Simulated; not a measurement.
# Pt3BPr, PBE: a self-consistent calculation at fixed positions

Program: an electronic-structure code (development build), plane waves with its own PAW datasets. The cell matches entry 1511302 of the Crystallography Open Database, at 1.005 times its volume per atom.

## Input

Lengths are in Å, energies in eV and positions fractional. Keys for the starting density, mixing and convergence are left out.

```yaml
crystal:
  lattice:
    - [4.001657, 0.0, 0.0]
    - [0.0, 4.001657, 0.0]
    - [0.0, 0.0, 5.069434]
  atoms:
    - { symbol: Pt, position: [0.0, 0.5, 0.5] }
    - { symbol: Pt, position: [0.5, 0.0, 0.5] }
    - { symbol: B, position: [0.5, 0.5, 0.665] }
    - { symbol: Pr, position: [0.0, 0.0, 0.0] }
    - { symbol: Pt, position: [0.5, 0.5, 0.1076] }
kpoints:
  mp_grid: { grid: [5, 5, 4], shift: [0.0, 0.0, 0.5] }
magnetization:
  spin_polarized: false
scf:
  occupations: { method: fermi_dirac }
  lower_state_search: "off"
hamiltonian:
  pseudopotentials: { kind: paw }
  xc: pbe
basis:
  ecutwfc: 420
```

## Result

- Free energy: -44663.3226 eV per cell, -8932.6645 eV per atom (its zero depends on the PAW datasets)
- Energy extrapolated to zero smearing: -44663.1086 eV per cell
- Valence electrons: 70
- k-points at the start of the run: 12
- Spin: not polarised

Electrons near each atom are the smooth valence density's integral over a sphere (radii in Å: Pt 1.40, B 1.15, Pr 1.40). The spheres may overlap, only waves up to 11 Å⁻¹ are summed, and the values aren't ionic charges.

| Atom | Electrons |
|---|---|
| Pt 1 | 17.18 |
| Pt 2 | 17.18 |
| B 3 | 3.08 |
| Pr 4 | 10.51 |
| Pt 5 | 17.19 |

Long-wave Fourier components of the smooth valence density, as its integral over the cell times exp(-iG·r), in electrons:

| h k l | d, Å | Re | Im |
|---|---|---|---|
| 0 0 1 | 5.069 | -9.94 | -7.36 |
| 0 1 0 | 4.002 | -7.48 | 0.00 |
| 1 0 0 | 4.002 | -7.48 | 0.00 |
| 0 1 1 | 3.141 | -2.24 | 5.77 |
| 0 1 -1 | 3.141 | -2.24 | -5.77 |
| 1 0 1 | 3.141 | -2.24 | 5.77 |
| 1 0 -1 | 3.141 | -2.24 | -5.77 |
| 1 1 0 | 2.830 | -3.93 | 0.00 |
| 1 -1 0 | 2.830 | -3.93 | 0.00 |
| 0 0 2 | 2.535 | 23.8 | -9.77 |
| 1 1 1 | 2.471 | 27.9 | -4.68 |
| 1 1 -1 | 2.471 | 27.9 | 4.68 |
| 1 -1 1 | 2.471 | 27.9 | -4.68 |
| 1 -1 -1 | 2.471 | 27.9 | 4.68 |

This state isn't known to be the ground state.
